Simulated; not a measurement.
# ReO6Sr2Zn, PBE: a self-consistent calculation at fixed positions

Program: an electronic-structure code (development build), plane waves with its own PAW datasets. The cell is strained, with displaced atoms. It was generated, and needn't be a real material.

## Input

Lengths are in Å, energies in eV and positions fractional. Keys for the starting density, mixing and convergence are left out.

```yaml
crystal:
  lattice:
    - [0.028392, 5.535245, 0.065689]
    - [5.547575, 0.028392, -0.037927]
    - [2.815196, 2.734685, -4.01774]
  atoms:
    - { symbol: Re, position: [0.479019, 0.469409, 0.029012] }
    - { symbol: O, position: [0.253552, 0.230527, 0.489969] }
    - { symbol: O, position: [0.74986, 0.747816, 0.497372] }
    - { symbol: O, position: [0.228413, 0.28441, 0.001386] }
    - { symbol: O, position: [0.298493, 0.773823, 0.004061] }
    - { symbol: O, position: [0.772479, 0.704629, 0.979744] }
    - { symbol: O, position: [0.697928, 0.207731, 0.995856] }
    - { symbol: Sr, position: [0.766894, 0.214033, 0.509265] }
    - { symbol: Sr, position: [0.253595, 0.765582, 0.500797] }
    - { symbol: Zn, position: [0.964448, 0.016974, 0.019046] }
kpoints:
  mp_grid: { grid: [4, 4, 5], shift: [0.0, 0.5, 0.5] }
magnetization:
  spin_polarized: false
scf:
  occupations: { method: fermi_dirac }
  lower_state_search: "off"
hamiltonian:
  pseudopotentials: { kind: paw }
  xc: pbe
basis:
  ecutwfc: 420
```

## Result

- Free energy: -24685.9781 eV per cell, -2468.5978 eV per atom (its zero depends on the PAW datasets)
- Energy extrapolated to zero smearing: -24685.8851 eV per cell
- Valence electrons: 83
- k-points at the start of the run: 40
- Spin: not polarised

Electrons near each atom are the smooth valence density's integral over a sphere (radii in Å: Re 1.40, O 0.95, Sr 1.40, Zn 1.40). The spheres may overlap, only waves up to 11 Å⁻¹ are summed, and the values aren't ionic charges.

| Atom | Electrons |
|---|---|
| Re 1 | 14.78 |
| O 2 | 5.76 |
| O 3 | 5.69 |
| O 4 | 5.80 |
| O 5 | 5.70 |
| O 6 | 5.72 |
| O 7 | 5.82 |
| Sr 8 | 8.09 |
| Sr 9 | 8.08 |
| Zn 10 | 12.02 |

Long-wave Fourier components of the smooth valence density, as its integral over the cell times exp(-iG·r), in electrons:

| h k l | d, Å | Re | Im |
|---|---|---|---|
| 1 0 0 | 4.614 | -2.64 | 0.78 |
| 0 1 1 | 4.599 | -4.86 | -2.70 |
| 0 1 0 | 4.540 | 1.46 | -2.77 |
| 1 0 1 | 4.513 | -4.94 | 1.58 |
| 0 0 1 | 4.030 | 17.5 | -2.41 |
| 1 1 1 | 3.938 | 16.3 | 2.49 |
| 1 -1 0 | 3.897 | 16.6 | 3.29 |
| 1 -1 -1 | 2.839 | 13.8 | 4.35 |
| 1 1 0 | 2.827 | 13.9 | 3.10 |
| 1 1 2 | 2.807 | 14.4 | -3.79 |
| 0 2 1 | 2.773 | 16.4 | -0.74 |
| 2 0 1 | 2.767 | 16.6 | 1.40 |
| 1 -1 1 | 2.765 | 14.1 | -0.49 |
| 1 0 -1 | 2.440 | 0.60 | 0.40 |

This state isn't known to be the ground state.
